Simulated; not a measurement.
# Lu4Ce2W2O12, a composed functional: a self-consistent calculation at fixed positions

Program: an electronic-structure code (development build), plane waves with its own PAW datasets. The cell is disordered. It was generated, and needn't be a real material.

## Input

Lengths are in Å, energies in eV and positions fractional. Keys for the starting density, mixing and convergence are left out.

```yaml
crystal:
  lattice:
    - [7.508383, 1.262662, 0.500765]
    - [0.31137, 6.815386, -0.964585]
    - [0.296113, 0.155771, 5.357142]
  atoms:
    - { symbol: Lu, position: [0.339068, 0.044864, 0.40073] }
    - { symbol: Lu, position: [0.745298, 0.324201, 0.863534] }
    - { symbol: Lu, position: [0.338108, 0.763641, 0.946144] }
    - { symbol: Lu, position: [0.133245, 0.188551, 0.917991] }
    - { symbol: Ce, position: [0.582618, 0.619626, 0.42251] }
    - { symbol: Ce, position: [0.141765, 0.532174, 0.578288] }
    - { symbol: W, position: [0.395108, 0.368642, 0.111478] }
    - { symbol: W, position: [0.866575, 0.236704, 0.340289] }
    - { symbol: O, position: [0.508356, 0.29075, 0.4491] }
    - { symbol: O, position: [0.443262, 0.06627, 0.883071] }
    - { symbol: O, position: [0.141092, 0.550935, 0.038671] }
    - { symbol: O, position: [0.061434, 0.949876, 0.62922] }
    - { symbol: O, position: [0.85802, 0.959681, 0.774805] }
    - { symbol: O, position: [0.873045, 0.698782, 0.437584] }
    - { symbol: O, position: [0.057998, 0.750934, 0.246565] }
    - { symbol: O, position: [0.927695, 0.585588, 0.14703] }
    - { symbol: O, position: [0.031417, 0.836507, 0.883576] }
    - { symbol: O, position: [0.794905, 0.626265, 0.733844] }
    - { symbol: O, position: [0.599585, 0.910585, 0.98038] }
    - { symbol: O, position: [0.398532, 0.268045, 0.716301] }
kpoints:
  mp_grid: { grid: [3, 3, 4], shift: [0.0, 0.0, 0.5] }
magnetization:
  spin_polarized: false
scf:
  occupations: { method: fermi_dirac }
  lower_state_search: "off"
hamiltonian:
  pseudopotentials: { kind: paw }
  xc: { exchange: pbe, correlation: lyp }
basis:
  ecutwfc: 420
```

## Result

- Free energy: -99550.9267 eV per cell, -4977.5463 eV per atom (its zero depends on the PAW datasets)
- Energy extrapolated to zero smearing: -99550.5975 eV per cell
- Valence electrons: 224
- k-points at the start of the run: 18
- Spin: not polarised

Electrons near each atom are the smooth valence density's integral over a sphere (radii in Å: Lu 1.40, Ce 1.40, W 1.40, O 0.95). The spheres may overlap, only waves up to 11 Å⁻¹ are summed, and the values aren't ionic charges.

| Atom | Electrons |
|---|---|
| Lu 1 | 23.06 |
| Lu 2 | 23.13 |
| Lu 3 | 23.20 |
| Lu 4 | 23.28 |
| Ce 5 | 9.56 |
| Ce 6 | 9.51 |
| W 7 | 12.74 |
| W 8 | 12.24 |
| O 9 | 5.66 |
| O 10 | 5.65 |
| O 11 | 5.73 |
| O 12 | 5.58 |
| O 13 | 5.47 |
| O 14 | 5.56 |
| O 15 | 5.55 |
| O 16 | 5.55 |
| O 17 | 5.59 |
| O 18 | 5.52 |
| O 19 | 5.47 |
| O 20 | 5.75 |

Long-wave Fourier components of the smooth valence density, as its integral over the cell times exp(-iG·r), in electrons:

| h k l | d, Å | Re | Im |
|---|---|---|---|
| 1 0 0 | 7.393 | 0.30 | -29.4 |
| 0 1 0 | 6.689 | 4.01 | -20.2 |
| 1 1 0 | 5.596 | 4.52 | -23.3 |
| 0 0 1 | 5.276 | 30.8 | 18.0 |
| 1 0 1 | 4.636 | -4.75 | -3.80 |
| 1 -1 0 | 4.501 | -13.2 | -29.3 |
| 0 1 -1 | 4.449 | -11.1 | -7.13 |
| 1 0 -1 | 4.019 | 11.8 | -19.6 |
| 0 1 1 | 3.891 | 0.96 | 1.81 |
| 1 1 -1 | 3.841 | 11.8 | -23.0 |
| 1 1 1 | 3.837 | 24.4 | 5.62 |
| 1 -1 1 | 3.784 | -17.7 | 26.4 |
| 2 0 0 | 3.696 | -15.5 | 25.9 |
| 2 1 0 | 3.578 | 0.08 | 25.4 |

This state isn't known to be the ground state.
